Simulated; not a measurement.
# U10Ge6, a composed functional: a self-consistent calculation at fixed positions

Program: an electronic-structure code (development build), plane waves with its own PAW datasets. The cell matches entry 1538684 of the Crystallography Open Database, at 1.025 times its volume per atom.

## Input

Lengths are in Å, energies in eV and positions fractional. Keys for the starting density, mixing and convergence are left out.

```yaml
crystal:
  lattice:
    - [8.64899829, 0.0, 0.0]
    - [-4.32449914, 7.49025235, 0.0]
    - [0.0, 0.0, 5.83860325]
  atoms:
    - { symbol: U, position: [0.24, 0.0, 0.25] }
    - { symbol: U, position: [0.24, 0.24, 0.75] }
    - { symbol: U, position: [0.0, 0.24, 0.25] }
    - { symbol: U, position: [0.76, 0.0, 0.75] }
    - { symbol: U, position: [0.76, 0.76, 0.25] }
    - { symbol: U, position: [0.0, 0.76, 0.75] }
    - { symbol: U, position: [0.3333, 0.6667, 0.0] }
    - { symbol: U, position: [0.6666, 0.3333, 0.5] }
    - { symbol: U, position: [0.6667, 0.3333, 0.0] }
    - { symbol: U, position: [0.3334, 0.6667, 0.5] }
    - { symbol: Ge, position: [0.62, 0.0, 0.25] }
    - { symbol: Ge, position: [0.62, 0.62, 0.75] }
    - { symbol: Ge, position: [0.0, 0.62, 0.25] }
    - { symbol: Ge, position: [0.38, 0.0, 0.75] }
    - { symbol: Ge, position: [0.38, 0.38, 0.25] }
    - { symbol: Ge, position: [0.0, 0.38, 0.75] }
kpoints:
  mp_grid: { grid: [3, 3, 3], shift: [0.0, 0.0, 0.5] }
magnetization:
  spin_polarized: false
scf:
  occupations: { method: fermi_dirac }
  lower_state_search: "off"
hamiltonian:
  pseudopotentials: { kind: paw }
  xc: { exchange: b88, correlation: lda }
basis:
  ecutwfc: 420
```

## Result

- Free energy: -168559.3155 eV per cell, -10534.9572 eV per atom (its zero depends on the PAW datasets)
- Energy extrapolated to zero smearing: -168558.2341 eV per cell
- Valence electrons: 224
- k-points at the start of the run: 10
- Spin: not polarised

Electrons near each atom are the smooth valence density's integral over a sphere (radii in Å: U 1.40, Ge 1.40). The spheres may overlap, only waves up to 11 Å⁻¹ are summed, and the values aren't ionic charges.

| Atom | Electrons |
|---|---|
| U 1 | 10.96 |
| U 2 | 10.96 |
| U 3 | 10.96 |
| U 4 | 10.96 |
| U 5 | 10.96 |
| U 6 | 10.96 |
| U 7 | 11.11 |
| U 8 | 11.11 |
| U 9 | 11.11 |
| U 10 | 11.11 |
| Ge 11 | 13.19 |
| Ge 12 | 13.19 |
| Ge 13 | 13.19 |
| Ge 14 | 13.19 |
| Ge 15 | 13.19 |
| Ge 16 | 13.19 |

Long-wave Fourier components of the smooth valence density, as the integral over the cell of the density times exp(-iG·r), in electrons:

| h k l | d, Å | Re | Im |
|---|---|---|---|
| 0 1 0 | 7.490 | -9.04 | 0.00 |
| 1 0 0 | 7.490 | -9.06 | 0.00 |
| 1 -1 0 | 7.490 | -9.06 | 0.00 |
| 1 1 0 | 4.324 | -12.2 | 0.00 |
| 1 -2 0 | 4.324 | -12.2 | 0.00 |
| 2 -1 0 | 4.324 | -12.2 | 0.00 |
| 0 2 0 | 3.745 | -5.47 | 0.00 |
| 2 0 0 | 3.745 | -5.45 | 0.00 |
| 2 -2 0 | 3.745 | -5.45 | 0.00 |
| 1 1 1 | 3.475 | 24.6 | 0.00 |
| 1 1 -1 | 3.475 | -24.6 | 0.00 |
| 1 -2 1 | 3.475 | 24.6 | 0.00 |
| 1 -2 -1 | 3.475 | -24.6 | 0.00 |
| 2 -1 1 | 3.475 | -24.6 | 0.00 |

This state isn't known to be the ground state.
